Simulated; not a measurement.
# Rb3AlF6, r2SCAN: a self-consistent calculation at fixed positions

Program: an electronic-structure code (development build), plane waves with its own PAW datasets. The cell is a known structure type with other elements put in, then strained and with its atoms displaced. It was generated, and needn't be a real material.

## Input

Lengths are in Å, energies in eV and positions fractional. Keys for the starting density, mixing and convergence are left out.

```yaml
crystal:
  lattice:
    - [0.174462, 4.32533, 4.680183]
    - [4.766591, 0.052785, 4.80186]
    - [4.664834, 4.345251, 0.154542]
  atoms:
    - { symbol: Rb, position: [0.706868, 0.809982, 0.679223] }
    - { symbol: Rb, position: [0.202895, 0.276717, 0.28198] }
    - { symbol: Rb, position: [0.997844, 0.003072, 0.010362] }
    - { symbol: Al, position: [0.493969, 0.483383, 0.494333] }
    - { symbol: F, position: [0.286591, 0.698614, 0.686226] }
    - { symbol: F, position: [0.682614, 0.295861, 0.702093] }
    - { symbol: F, position: [0.693016, 0.326183, 0.278545] }
    - { symbol: F, position: [0.347495, 0.669066, 0.31259] }
    - { symbol: F, position: [0.673431, 0.687773, 0.315252] }
    - { symbol: F, position: [0.313858, 0.338111, 0.659959] }
kpoints:
  mp_grid: { grid: [4, 4, 4], shift: [0.5, 0.0, 0.5] }
magnetization:
  spin_polarized: false
scf:
  occupations: { method: fermi_dirac }
  lower_state_search: "off"
hamiltonian:
  pseudopotentials: { kind: paw }
  xc: r2scan
basis:
  ecutwfc: 500
```

## Result

- Free energy: -15245.1785 eV per cell, -1524.5178 eV per atom (its zero depends on the PAW datasets)
- Energy extrapolated to zero smearing: -15245.1785 eV per cell
- Valence electrons: 72
- k-points at the start of the run: 32
- Spin: not polarised

Electrons near each atom are the smooth valence density's integral over a sphere (radii in Å: Rb 1.40, Al 1.40, F 0.96). The spheres may overlap, only waves up to 11 Å⁻¹ are summed, and the values aren't ionic charges.

| Atom | Electrons |
|---|---|
| Rb 1 | 7.44 |
| Rb 2 | 7.44 |
| Rb 3 | 7.47 |
| Al 4 | 8.78 |
| F 5 | 6.77 |
| F 6 | 6.82 |
| F 7 | 6.82 |
| F 8 | 6.97 |
| F 9 | 6.80 |
| F 10 | 6.91 |

Long-wave Fourier components of the smooth valence density, as its integral over the cell times exp(-iG·r), in electrons:

| h k l | d, Å | Re | Im |
|---|---|---|---|
| 1 1 1 | 5.364 | -8.80 | -0.80 |
| 0 1 0 | 5.279 | -9.87 | -0.24 |
| 0 0 1 | 5.141 | -13.5 | -1.69 |
| 1 0 0 | 5.109 | -10.8 | 0.23 |
| 1 1 0 | 4.657 | 13.2 | 0.36 |
| 0 1 1 | 4.622 | 11.4 | 1.92 |
| 1 0 1 | 4.308 | 13.8 | 0.27 |
| 1 2 1 | 3.382 | 10.9 | -0.47 |
| 1 0 -1 | 3.188 | 8.21 | 1.89 |
| 1 1 2 | 3.177 | 7.19 | 1.55 |
| 2 1 1 | 3.173 | 10.5 | 5.51 |
| 0 1 -1 | 3.152 | 8.73 | -5.28 |
| 1 -1 0 | 3.127 | 8.12 | 6.32 |
| 2 2 1 | 2.841 | 2.30 | -1.01 |

This state isn't known to be the ground state.
